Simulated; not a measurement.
# V2O6Y2, PBE +U: a self-consistent calculation at fixed positions

Program: an electronic-structure code (development build), plane waves with its own PAW datasets. The cell is a known structure type with other elements put in, at an estimated volume. It was generated, and needn't be a real material.

## Input

Lengths are in Å, energies in eV and positions fractional. Keys for the starting density, mixing and convergence are left out.

```yaml
crystal:
  lattice:
    - [4.09145276, 0.0, 0.0]
    - [0.0, 4.09145276, 0.0]
    - [0.0, 0.0, 8.18290553]
  atoms:
    - { symbol: V, position: [0.0, 0.0, 0.0], spin: 2.0 }
    - { symbol: V, position: [0.0, 0.0, 0.5], spin: -2.0 }
    - { symbol: O, position: [0.5, 0.0, 0.0] }
    - { symbol: O, position: [0.5, 0.0, 0.5] }
    - { symbol: O, position: [0.0, 0.5, 0.0] }
    - { symbol: O, position: [0.0, 0.5, 0.5] }
    - { symbol: O, position: [0.0, 0.0, 0.25] }
    - { symbol: O, position: [0.0, 0.0, 0.75] }
    - { symbol: "Y", position: [0.5, 0.5, 0.25] }
    - { symbol: "Y", position: [0.5, 0.5, 0.75] }
kpoints:
  mp_grid: { grid: [5, 5, 3], shift: [0.0, 0.0, 0.0] }
magnetization:
  spin_polarized: true
scf:
  occupations: { method: fermi_dirac }
hamiltonian:
  pseudopotentials: { kind: paw }
  xc: pbe
  hubbard:
    projectors: all-electron-ortho-atomic
    sites: [{ species: V, l: d, u_eff: 5.77 }]
basis:
  ecutwfc: 420
```

## Result

- Free energy: -16929.6095 eV per cell, -1692.9610 eV per atom (its zero depends on the PAW datasets)
- Energy extrapolated to zero smearing: -16929.6095 eV per cell
- Valence electrons: 84
- k-points at the start of the run: 38 (the crystal's symmetry wasn't imposed)
- Spin: collinear
- Total spin moment of the cell: about 0.0 μB

Electrons near each atom are the smooth valence density's integral over a sphere (radii in Å: V 1.40, O 0.95, Y 1.40). The spheres may overlap, only waves up to 11 Å⁻¹ are summed, and the values aren't ionic charges. The spin moments are the program's own, from other spheres that don't overlap.

| Atom | Electrons | Spin moment, μB |
|---|---|---|
| V 1 | 12.49 | 1.58 |
| V 2 | 12.49 | -1.58 |
| O 3 | 5.65 | -0.01 |
| O 4 | 5.65 | 0.01 |
| O 5 | 5.65 | -0.01 |
| O 6 | 5.65 | 0.01 |
| O 7 | 5.65 | 0.00 |
| O 8 | 5.65 | 0.00 |
| Y 9 | 8.44 | 0.00 |
| Y 10 | 8.44 | 0.00 |

Long-wave Fourier components of the smooth valence density, as the integral over the cell of the density times exp(-iG·r), in electrons:

| h k l | d, Å | Re | Im |
|---|---|---|---|
| 0 0 2 | 4.091 | 16.5 | 0.00 |
| 0 1 0 | 4.091 | 16.5 | 0.00 |
| 1 0 0 | 4.091 | 16.5 | 0.00 |
| 1 0 1 | 3.659 | -0.04 | 0.00 |
| 1 0 -1 | 3.659 | 0.04 | 0.00 |
| 0 1 2 | 2.893 | 16.9 | 0.00 |
| 0 1 -2 | 2.893 | 17.1 | 0.00 |
| 1 0 2 | 2.893 | 17.0 | 0.00 |
| 1 0 -2 | 2.893 | 17.0 | 0.00 |
| 1 1 0 | 2.893 | 17.0 | 0.00 |
| 1 -1 0 | 2.893 | 17.0 | 0.00 |
| 1 1 1 | 2.728 | 0.05 | 0.00 |
| 1 1 -1 | 2.728 | 0.10 | 0.00 |
| 1 -1 1 | 2.728 | -0.10 | 0.00 |

This state isn't known to be the ground state.
